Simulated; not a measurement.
# Si2CH6, a composed functional: a self-consistent calculation at fixed positions

Program: an electronic-structure code (development build), plane waves with its own PAW datasets. The system is an isolated atom, molecule or cluster in a periodic box.

## Input

Lengths are in Å, energies in eV and positions fractional. Keys for the starting density, mixing and convergence are left out.

```yaml
crystal:
  lattice:
    - [12.242943, 0.0, 0.0]
    - [0.0, 13.089071, 0.0]
    - [0.0, 0.0, 11.10334]
  atoms:
    - { symbol: Si, position: [0.539384675, 0.592714082, 0.494723894], spin: 0.0 }
    - { symbol: Si, position: [0.437578778, 0.449472374, 0.511077514], spin: 0.0 }
    - { symbol: C, position: [0.524084829, 0.337346739, 0.447606526], spin: 2.0 }
    - { symbol: H, position: [0.492797479, 0.662653261, 0.409113453], spin: 0.0 }
    - { symbol: H, position: [0.551689109, 0.638800186, 0.607704254], spin: 0.0 }
    - { symbol: H, position: [0.652650071, 0.569837808, 0.452039606], spin: 0.0 }
    - { symbol: H, position: [0.347349929, 0.462652136, 0.440411336], spin: 0.0 }
    - { symbol: H, position: [0.418508871, 0.432342995, 0.62904725], spin: 0.0 }
    - { symbol: H, position: [0.573200495, 0.365365114, 0.37095275], spin: 0.0 }
kpoints:
  mp_grid: { grid: [1, 1, 1], shift: [0.0, 0.0, 0.0] }
magnetization:
  spin_polarized: true
scf:
  occupations: { method: fermi_dirac }
hamiltonian:
  pseudopotentials: { kind: paw }
  xc: { exchange: pbe, correlation: lda }
basis:
  ecutwfc: 420
```

## Result

- Free energy: -1651.7885 eV per cell, -183.5321 eV per atom (its zero depends on the PAW datasets)
- Energy extrapolated to zero smearing: -1651.7867 eV per cell
- Valence electrons: 18
- k-points at the start of the run: 1
- Spin: collinear
- Total spin moment of the cell: about 2.0 μB

Electrons near each atom are the smooth valence density's integral over a sphere (radii in Å: Si 1.40, C 1.06, H 0.66). The spheres may overlap, only waves up to 11 Å⁻¹ are summed, and the values aren't ionic charges. The spin moments are the program's own, from other spheres that don't overlap.

| Atom | Electrons | Spin moment, μB |
|---|---|---|
| Si 1 | 4.11 | 0.01 |
| Si 2 | 4.26 | 0.01 |
| C 3 | 3.64 | 0.34 |
| H 4 | 0.76 | 0.01 |
| H 5 | 0.79 | 0.01 |
| H 6 | 0.73 | 0.00 |
| H 7 | 0.81 | 0.02 |
| H 8 | 0.82 | 0.00 |
| H 9 | 0.86 | 0.01 |

Long-wave Fourier components of the smooth valence density, as its integral over the cell times exp(-iG·r), in electrons:

| h k l | d, Å | Re | Im |
|---|---|---|---|
| 0 1 0 | 13.089 | -13.1 | -1.83 |
| 1 0 0 | 12.243 | -15.6 | 0.33 |
| 0 0 1 | 11.103 | -15.6 | -1.67 |
| 1 1 0 | 8.941 | 10.1 | 1.98 |
| 1 -1 0 | 8.941 | 12.1 | -1.47 |
| 0 1 1 | 8.467 | 10.4 | 2.36 |
| 0 1 -1 | 8.467 | 12.5 | 0.78 |
| 1 0 1 | 8.225 | 14.1 | 1.08 |
| 1 0 -1 | 8.225 | 12.9 | -1.69 |
| 1 1 1 | 6.964 | -8.23 | -2.78 |
| 1 1 -1 | 6.964 | -9.33 | -0.62 |
| 1 -1 1 | 6.964 | -12.1 | 1.26 |
| 1 -1 -1 | 6.964 | -9.08 | 1.36 |
| 0 2 0 | 6.545 | 3.25 | 1.73 |

This state isn't known to be the ground state.
